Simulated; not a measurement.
# Ca8N4H4, r2SCAN: a self-consistent calculation at fixed positions

Program: an electronic-structure code (development build), plane waves with its own PAW datasets. The cell is strained, with displaced atoms. It was generated, and needn't be a real material.

## Input

Lengths are in Å, energies in eV and positions fractional. Keys for the starting density, mixing and convergence are left out.

```yaml
crystal:
  lattice:
    - [0.025517, 4.958892, 4.937159]
    - [4.940589, -0.003226, 4.965901]
    - [4.921329, 4.968375, 0.016034]
  atoms:
    - { symbol: Ca, position: [0.287284, 0.234413, 0.21637] }
    - { symbol: Ca, position: [0.182187, 0.770555, 0.788719] }
    - { symbol: Ca, position: [0.227994, 0.207236, 0.747168] }
    - { symbol: Ca, position: [0.736774, 0.218124, 0.77402] }
    - { symbol: Ca, position: [0.799589, 0.234203, 0.218923] }
    - { symbol: Ca, position: [0.732375, 0.823847, 0.755872] }
    - { symbol: Ca, position: [0.265343, 0.714968, 0.274767] }
    - { symbol: Ca, position: [0.783483, 0.696379, 0.194861] }
    - { symbol: "N", position: [0.004241, 0.011342, 0.004241] }
    - { symbol: "N", position: [0.520594, 0.983012, 0.99847] }
    - { symbol: "N", position: [0.990448, 0.021893, 0.485068] }
    - { symbol: "N", position: [0.003481, 0.503509, 0.978129] }
    - { symbol: H, position: [0.487694, 0.49844, 0.498953] }
    - { symbol: H, position: [0.97066, 0.533944, 0.492407] }
    - { symbol: H, position: [0.473403, 0.495735, 0.991322] }
    - { symbol: H, position: [0.51675, 0.008509, 0.523187] }
kpoints:
  mp_grid: { grid: [3, 3, 3], shift: [0.0, 0.5, 0.5] }
magnetization:
  spin_polarized: false
scf:
  occupations: { method: fermi_dirac }
  lower_state_search: "off"
hamiltonian:
  pseudopotentials: { kind: paw }
  xc: r2scan
basis:
  ecutwfc: 500
```

## Result

- Free energy: -16187.4122 eV per cell, -1011.7133 eV per atom (its zero depends on the PAW datasets)
- Energy extrapolated to zero smearing: -16187.4121 eV per cell
- Valence electrons: 104
- k-points at the start of the run: 14
- Spin: not polarised

Electrons near each atom are the smooth valence density's integral over a sphere (radii in Å: Ca 1.40, N 1.02, H 0.66). The spheres may overlap, only waves up to 11 Å⁻¹ are summed, and the values aren't ionic charges.

| Atom | Electrons |
|---|---|
| Ca 1 | 8.60 |
| Ca 2 | 8.78 |
| Ca 3 | 8.75 |
| Ca 4 | 8.71 |
| Ca 5 | 8.83 |
| Ca 6 | 9.03 |
| Ca 7 | 8.49 |
| Ca 8 | 8.94 |
| N 9 | 4.89 |
| N 10 | 4.94 |
| N 11 | 4.79 |
| N 12 | 4.89 |
| H 13 | 0.65 |
| H 14 | 0.64 |
| H 15 | 0.66 |
| H 16 | 0.67 |

Long-wave Fourier components of the smooth valence density, as its integral over the cell times exp(-iG·r), in electrons:

| h k l | d, Å | Re | Im |
|---|---|---|---|
| 0 1 0 | 5.726 | 13.5 | -1.29 |
| 1 1 1 | 5.722 | -14.0 | -0.88 |
| 0 0 1 | 5.697 | 15.9 | 0.91 |
| 1 0 0 | 5.682 | 12.4 | 1.25 |
| 1 0 1 | 4.965 | 0.10 | 4.30 |
| 1 1 0 | 4.943 | 0.23 | 3.38 |
| 0 1 1 | 4.918 | 0.06 | 9.52 |
| 0 1 -1 | 3.508 | 0.44 | -7.75 |
| 1 2 1 | 3.502 | 0.75 | -9.85 |
| 2 1 1 | 3.499 | 0.23 | -8.91 |
| 1 1 2 | 3.496 | -2.92 | 7.52 |
| 1 -1 0 | 3.492 | -0.49 | 1.00 |
| 1 0 -1 | 3.471 | 2.13 | 1.68 |
| 1 -1 1 | 2.994 | -5.49 | -1.26 |

This state isn't known to be the ground state.
